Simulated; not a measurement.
# Se4Er2Rb2, a composed functional: a self-consistent calculation at fixed positions

Program: an electronic-structure code (development build), plane waves with its own PAW datasets. The cell is strained, with displaced atoms. It was generated, and needn't be a real material.

## Input

Lengths are in Å, energies in eV and positions fractional. Keys for the starting density, mixing and convergence are left out.

```yaml
crystal:
  lattice:
    - [6.193962, 3.642397, 0.073915]
    - [-2.063747, 3.640827, 0.020335]
    - [0.050227, -2.353794, 7.724398]
  atoms:
    - { symbol: Se, position: [0.122181, 0.313293, 0.703423] }
    - { symbol: Se, position: [0.640042, 0.824793, 0.700798] }
    - { symbol: Se, position: [0.372999, 0.136677, 0.298575] }
    - { symbol: Se, position: [0.879946, 0.642433, 0.295547] }
    - { symbol: Er, position: [0.259421, 0.762002, 0.497683] }
    - { symbol: Er, position: [0.755968, 0.265002, 0.504328] }
    - { symbol: Rb, position: [0.009011, 0.995461, 0.99531] }
    - { symbol: Rb, position: [0.504298, 0.483109, 0.99507] }
kpoints:
  mp_grid: { grid: [3, 5, 3], shift: [0.5, 0.5, 0.0] }
magnetization:
  spin_polarized: false
scf:
  occupations: { method: fermi_dirac }
  lower_state_search: standard
hamiltonian:
  pseudopotentials: { kind: paw }
  xc: { exchange: r2scan, correlation: pbesol }
basis:
  ecutwfc: 500
```

## Result

- Free energy: -52736.6023 eV per cell, -6592.0753 eV per atom (its zero depends on the PAW datasets)
- Energy extrapolated to zero smearing: -52736.2348 eV per cell
- Valence electrons: 126
- k-points at the start of the run: 23
- Spin: not polarised

Electrons near each atom are the smooth valence density's integral over a sphere (radii in Å: Se 1.40, Er 1.40, Rb 1.40). The spheres may overlap, only waves up to 11 Å⁻¹ are summed, and the values aren't ionic charges.

| Atom | Electrons |
|---|---|
| Se 1 | 15.18 |
| Se 2 | 15.20 |
| Se 3 | 15.18 |
| Se 4 | 15.15 |
| Er 5 | 19.84 |
| Er 6 | 19.85 |
| Rb 7 | 7.51 |
| Rb 8 | 7.48 |

Long-wave Fourier components of the smooth valence density, as its integral over the cell times exp(-iG·r), in electrons:

| h k l | d, Å | Re | Im |
|---|---|---|---|
| 0 0 1 | 7.745 | -42.7 | 0.67 |
| 1 0 0 | 7.121 | 1.27 | 0.47 |
| 1 0 -1 | 5.628 | 2.41 | -1.12 |
| 1 0 1 | 4.926 | -1.80 | 0.33 |
| 0 1 0 | 4.049 | 0.92 | -0.51 |
| 0 1 -1 | 4.030 | -1.74 | -0.85 |
| 0 0 2 | 3.873 | 2.02 | 0.02 |
| 1 0 -2 | 3.609 | -4.44 | -0.12 |
| 1 1 -1 | 3.587 | -17.0 | 4.40 |
| 2 0 0 | 3.561 | -23.0 | 2.41 |
| 1 -1 0 | 3.548 | -10.4 | -4.02 |
| 1 1 0 | 3.493 | -5.49 | -8.93 |
| 1 -1 1 | 3.433 | -6.00 | 7.37 |
| 2 0 -1 | 3.412 | -4.04 | -1.71 |

This state isn't known to be the ground state.
